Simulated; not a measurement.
# Rb2TeBe6, r2SCAN: a self-consistent calculation at fixed positions

Program: an electronic-structure code (development build), plane waves with its own PAW datasets. The cell is a known structure type with other elements put in, then strained and with its atoms displaced. It was generated, and needn't be a real material.

## Input

Lengths are in Å, energies in eV and positions fractional. Keys for the starting density, mixing and convergence are left out.

```yaml
crystal:
  lattice:
    - [0.002424, 4.334421, 4.346998]
    - [4.388052, 0.054721, 4.2947]
    - [4.378759, 4.27283, 0.064014]
  atoms:
    - { symbol: Rb, position: [0.254839, 0.250252, 0.248151] }
    - { symbol: Rb, position: [0.718299, 0.747871, 0.767502] }
    - { symbol: Te, position: [0.006847, 0.002788, 0.996404] }
    - { symbol: Be, position: [0.755458, 0.215395, 0.283624] }
    - { symbol: Be, position: [0.247935, 0.752777, 0.234825] }
    - { symbol: Be, position: [0.265605, 0.748988, 0.752804] }
    - { symbol: Be, position: [0.754165, 0.254584, 0.755322] }
    - { symbol: Be, position: [0.241387, 0.232983, 0.756416] }
    - { symbol: Be, position: [0.757903, 0.758657, 0.263699] }
kpoints:
  mp_grid: { grid: [4, 4, 4], shift: [0.0, 0.5, 0.0] }
magnetization:
  spin_polarized: false
scf:
  occupations: { method: fermi_dirac, width: 0.0544 }
  lower_state_search: "off"
hamiltonian:
  pseudopotentials: { kind: paw }
  xc: r2scan
basis:
  ecutwfc: 500
```

## Result

- Free energy: -14092.1637 eV per cell, -1565.7960 eV per atom (its zero depends on the PAW datasets)
- Energy extrapolated to zero smearing: -14092.1277 eV per cell
- Valence electrons: 46
- k-points at the start of the run: 32
- Spin: not polarised

Electrons near each atom are the smooth valence density's integral over a sphere (radii in Å: Rb 1.40, Te 1.40, Be 1.31). The spheres may overlap, only waves up to 11 Å⁻¹ are summed, and the values aren't ionic charges.

| Atom | Electrons |
|---|---|
| Rb 1 | 7.65 |
| Rb 2 | 7.66 |
| Te 3 | 14.99 |
| Be 4 | 1.66 |
| Be 5 | 1.87 |
| Be 6 | 1.69 |
| Be 7 | 1.77 |
| Be 8 | 1.97 |
| Be 9 | 1.76 |

Long-wave Fourier components of the smooth valence density, as its integral over the cell times exp(-iG·r), in electrons:

| h k l | d, Å | Re | Im |
|---|---|---|---|
| 1 1 1 | 5.030 | 14.2 | -0.48 |
| 1 0 0 | 5.026 | 11.3 | -0.70 |
| 0 1 0 | 4.943 | 12.9 | -0.19 |
| 0 0 1 | 4.929 | 13.2 | 0.30 |
| 0 1 1 | 4.382 | 2.27 | 0.53 |
| 1 1 0 | 4.288 | 2.28 | -1.82 |
| 1 0 1 | 4.275 | 2.14 | -1.23 |
| 2 1 1 | 3.069 | 16.8 | 0.11 |
| 1 2 1 | 3.069 | 17.1 | -0.21 |
| 1 -1 0 | 3.063 | 17.1 | 0.55 |
| 1 0 -1 | 3.061 | 16.8 | 0.29 |
| 1 1 2 | 3.058 | 17.1 | -0.18 |
| 0 1 -1 | 2.987 | 16.6 | 0.28 |
| 1 2 2 | 2.639 | 8.54 | -0.32 |

This state isn't known to be the ground state.
